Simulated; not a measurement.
# Nd3GaN, r2SCAN +U with spin-orbit coupling: a self-consistent calculation at fixed positions

Program: an electronic-structure code (development build), plane waves with its own PAW datasets. The cell matches entry 1523788 of the Crystallography Open Database, at 1.008 times its volume per atom.

## Input

Lengths are in Å, energies in eV and positions fractional. Keys for the starting density, mixing and convergence are left out.

```yaml
crystal:
  lattice:
    - [5.07712, 0.0, 0.0]
    - [0.0, 5.07712, 0.0]
    - [0.0, 0.0, 5.07712]
  atoms:
    - { symbol: Nd, position: [0.0, 0.5, 0.5], spin: 3, spin_axis: [0.0, 0.0, 1.0] }
    - { symbol: Nd, position: [0.5, 0.0, 0.5], spin: 3, spin_axis: [0.0, 0.0, 1.0] }
    - { symbol: Nd, position: [0.5, 0.5, 0.0], spin: 3, spin_axis: [0.0, 0.0, 1.0] }
    - { symbol: Ga, position: [0.5, 0.5, 0.5] }
    - { symbol: "N", position: [0.0, 0.0, 0.0] }
kpoints:
  mp_grid: { grid: [4, 4, 4], shift: [0.0, 0.0, 0.0] }
magnetization:
  noncollinear: true
  spin_orbit: true
scf:
  occupations: { method: gaussian, width: 0.0954 }
hamiltonian:
  pseudopotentials: { kind: paw_fr }
  xc: r2scan
  hubbard:
    projectors: all-electron-ortho-atomic
    sites: [{ species: Nd, l: f, u_eff: 5.28 }]
basis:
  ecutwfc: 500
```

## Result

- Free energy: -26153.2445 eV per cell, -5230.6489 eV per atom (its zero depends on the PAW datasets)
- Energy extrapolated to zero smearing: -26153.2355 eV per cell
- Valence electrons: 60
- k-points at the start of the run: 64 (the crystal's symmetry wasn't imposed)
- Spin: spinor wavefunctions
- Total spin moment of the cell: about (0.0, 0.0, 9.7) μB

Electrons near each atom are the smooth valence density's integral over a sphere (radii in Å: Nd 1.40, Ga 1.40, N 1.02). The spheres may overlap, only waves up to 11 Å⁻¹ are summed, and the values aren't ionic charges. The spin moments are the program's own, under a smooth weight round each atom that overlaps its neighbours', so an atom can show some of a neighbour's spin and they needn't add up to the total.

| Atom | Electrons | Spin moment (x, y, z), μB |
|---|---|---|
| Nd 1 | 11.67 | 0.00, 0.00, 2.92 |
| Nd 2 | 11.67 | 0.00, 0.00, 2.92 |
| Nd 3 | 11.67 | 0.00, 0.00, 2.91 |
| Ga 4 | 13.22 | 0.00, 0.00, 0.06 |
| N 5 | 4.26 | 0.00, 0.00, -0.52 |

Eigenvalues of the Hubbard occupation matrices (spin and orbital together):

- Nd 1 4f: 0.00 0.00 0.00 0.00 0.00 0.01 0.01 0.01 0.01 0.02 0.02 0.99 0.99 0.99
- Nd 2 4f: 0.00 0.00 0.00 0.00 0.00 0.00 0.01 0.01 0.01 0.02 0.02 0.99 0.99 0.99
- Nd 3 4f: 0.00 0.00 0.00 0.00 0.00 0.01 0.01 0.01 0.01 0.01 0.02 0.99 0.99 0.99

Long-wave Fourier components of the smooth valence density, as its integral over the cell times exp(-iG·r), in electrons:

| h k l | d, Å | Re | Im |
|---|---|---|---|
| 0 0 1 | 5.077 | -17.3 | 0.00 |
| 0 1 0 | 5.077 | -17.3 | 0.00 |
| 1 0 0 | 5.077 | -17.3 | 0.00 |
| 0 1 1 | 3.590 | 6.29 | 0.00 |
| 0 1 -1 | 3.590 | 6.29 | 0.00 |
| 1 0 1 | 3.590 | 6.29 | 0.00 |
| 1 0 -1 | 3.590 | 6.29 | 0.00 |
| 1 1 0 | 3.590 | 6.29 | 0.00 |
| 1 -1 0 | 3.590 | 6.29 | 0.00 |
| 1 1 1 | 2.931 | 13.2 | 0.00 |
| 1 1 -1 | 2.931 | 13.2 | 0.00 |
| 1 -1 1 | 2.931 | 13.2 | 0.00 |
| 1 -1 -1 | 2.931 | 13.2 | 0.00 |
| 0 0 2 | 2.539 | 26.2 | 0.00 |

This state isn't known to be the ground state. An open f shell has many self-consistent states, and a run often ends in a higher one.
